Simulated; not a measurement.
# Cu4Ag4Se4, PBE: a self-consistent calculation at fixed positions

Program: an electronic-structure code (development build), plane waves with its own PAW datasets. The cell is strained, with displaced atoms. It was generated, and needn't be a real material.

## Input

Lengths are in Å, energies in eV and positions fractional. Keys for the starting density, mixing and convergence are left out.

```yaml
crystal:
  lattice:
    - [4.098539, 0.014092, 0.015738]
    - [0.027944, 8.207308, -0.085299]
    - [0.024192, -0.066122, 6.381873]
  atoms:
    - { symbol: Cu, position: [0.258333, 0.362289, 0.112804] }
    - { symbol: Cu, position: [0.255395, 0.87494, 0.117423] }
    - { symbol: Cu, position: [0.74592, 0.129224, 0.899788] }
    - { symbol: Cu, position: [0.752776, 0.619462, 0.88563] }
    - { symbol: Ag, position: [0.2975, 0.123551, 0.429901] }
    - { symbol: Ag, position: [0.272053, 0.605425, 0.450404] }
    - { symbol: Ag, position: [0.768759, 0.380778, 0.549938] }
    - { symbol: Ag, position: [0.820262, 0.867129, 0.563353] }
    - { symbol: Se, position: [0.220311, 0.12847, 0.877003] }
    - { symbol: Se, position: [0.219062, 0.625798, 0.857455] }
    - { symbol: Se, position: [0.735274, 0.332565, 0.105144] }
    - { symbol: Se, position: [0.780479, 0.881127, 0.120722] }
kpoints:
  mp_grid: { grid: [5, 3, 3], shift: [0.5, 0.5, 0.5] }
magnetization:
  spin_polarized: false
scf:
  occupations: { method: fermi_dirac }
  lower_state_search: "off"
hamiltonian:
  pseudopotentials: { kind: paw }
  xc: pbe
basis:
  ecutwfc: 420
```

## Result

- Free energy: -78730.4454 eV per cell, -6560.8705 eV per atom (its zero depends on the PAW datasets)
- Energy extrapolated to zero smearing: -78730.3570 eV per cell
- Valence electrons: 216
- k-points at the start of the run: 23
- Spin: not polarised

Electrons near each atom are the smooth valence density's integral over a sphere (radii in Å: Cu 1.40, Ag 1.40, Se 1.40). The spheres may overlap, only waves up to 11 Å⁻¹ are summed, and the values aren't ionic charges.

| Atom | Electrons |
|---|---|
| Cu 1 | 19.40 |
| Cu 2 | 19.40 |
| Cu 3 | 19.79 |
| Cu 4 | 19.37 |
| Ag 5 | 17.89 |
| Ag 6 | 17.96 |
| Ag 7 | 17.91 |
| Ag 8 | 17.89 |
| Se 9 | 15.79 |
| Se 10 | 15.76 |
| Se 11 | 15.93 |
| Se 12 | 15.76 |

Long-wave Fourier components of the smooth valence density, as the integral over the cell of the density times exp(-iG·r), in electrons:

| h k l | d, Å | Re | Im |
|---|---|---|---|
| 0 1 0 | 8.206 | 1.25 | -5.25 |
| 0 0 1 | 6.381 | 31.6 | 0.58 |
| 0 1 -1 | 5.089 | 11.7 | 0.75 |
| 0 1 1 | 4.987 | 0.94 | -11.9 |
| 0 2 0 | 4.103 | -4.98 | -1.57 |
| 1 0 0 | 4.098 | 6.27 | -0.56 |
| 1 1 0 | 3.677 | 4.59 | 9.44 |
| 1 -1 0 | 3.656 | 1.98 | -7.49 |
| 0 2 -1 | 3.484 | -61.2 | -3.93 |
| 1 0 1 | 3.461 | -24.9 | 11.9 |
| 1 0 -1 | 3.436 | 27.2 | -4.83 |
| 0 2 1 | 3.419 | 42.1 | 2.22 |
| 1 -1 1 | 3.195 | -1.43 | 2.13 |
| 0 0 2 | 3.190 | 50.4 | 0.18 |

This state isn't known to be the ground state.
